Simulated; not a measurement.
# AgCd2Au, HSE06: a self-consistent calculation at fixed positions

Program: an electronic-structure code (development build), plane waves with its own PAW datasets. The cell is strained, with displaced atoms. It was generated, and needn't be a real material.

## Input

Lengths are in Å, energies in eV and positions fractional. Keys for the starting density, mixing and convergence are left out.

```yaml
crystal:
  lattice:
    - [-0.05572, 3.27016, 3.44267]
    - [3.509207, 0.009333, 3.377617]
    - [3.552347, 3.248247, -0.033807]
  atoms:
    - { symbol: Ag, position: [0.99286, 0.968305, 0.99316] }
    - { symbol: Cd, position: [0.266647, 0.226381, 0.27444] }
    - { symbol: Cd, position: [0.760212, 0.780562, 0.716176] }
    - { symbol: Au, position: [0.498285, 0.491906, 0.501281] }
kpoints:
  mp_grid: { grid: [3, 3, 3], shift: [0, 0, 0] }
magnetization:
  spin_polarized: false
scf:
  occupations: { method: fermi_dirac }
hamiltonian:
  pseudopotentials: { kind: paw }
  xc: hse06
basis:
  ecutwfc: 420
```

## Result

The hybrid ran on the mesh above. Its free energy and density were then corrected to a 5×5×5 mesh, by adding the change that a PBE run showed between the two meshes.

- Free energy: -37262.8186 eV per cell, -9315.7046 eV per atom (its zero depends on the PAW datasets)
- Valence electrons: 78
- k-points at the start of the run: 14
- Spin: not polarised

Electrons near each atom are the smooth valence density's integral over a sphere (radii in Å: Ag 1.40, Cd 1.40, Au 1.40). The spheres may overlap, only waves up to 11 Å⁻¹ are summed, and the values aren't ionic charges.

| Atom | Electrons |
|---|---|
| Ag 1 | 18.05 |
| Cd 2 | 18.72 |
| Cd 3 | 18.74 |
| Au 4 | 17.82 |

Long-wave Fourier components of the smooth valence density, as its integral over the cell times exp(-iG·r), in electrons:

| h k l | d, Å | Re | Im |
|---|---|---|---|
| 1 0 0 | 3.986 | -0.08 | 0.57 |
| 0 0 1 | 3.951 | -5.13 | 0.59 |
| 1 1 1 | 3.906 | 1.03 | 3.35 |
| 0 1 0 | 3.890 | 5.59 | 2.08 |
| 0 1 1 | 3.558 | -2.70 | 3.75 |
| 1 1 0 | 3.426 | -2.27 | 7.23 |
| 1 0 1 | 3.254 | -1.84 | 2.74 |
| 1 0 -1 | 2.503 | 43.5 | -2.42 |
| 1 2 1 | 2.434 | 41.1 | 3.70 |
| 1 -1 0 | 2.405 | 41.6 | -3.36 |
| 1 1 2 | 2.397 | 40.9 | 2.75 |
| 2 1 1 | 2.370 | 40.7 | 0.37 |
| 0 1 -1 | 2.349 | 39.6 | 1.05 |
| 1 -1 -1 | 2.140 | 1.29 | -1.57 |

This state isn't known to be the ground state.
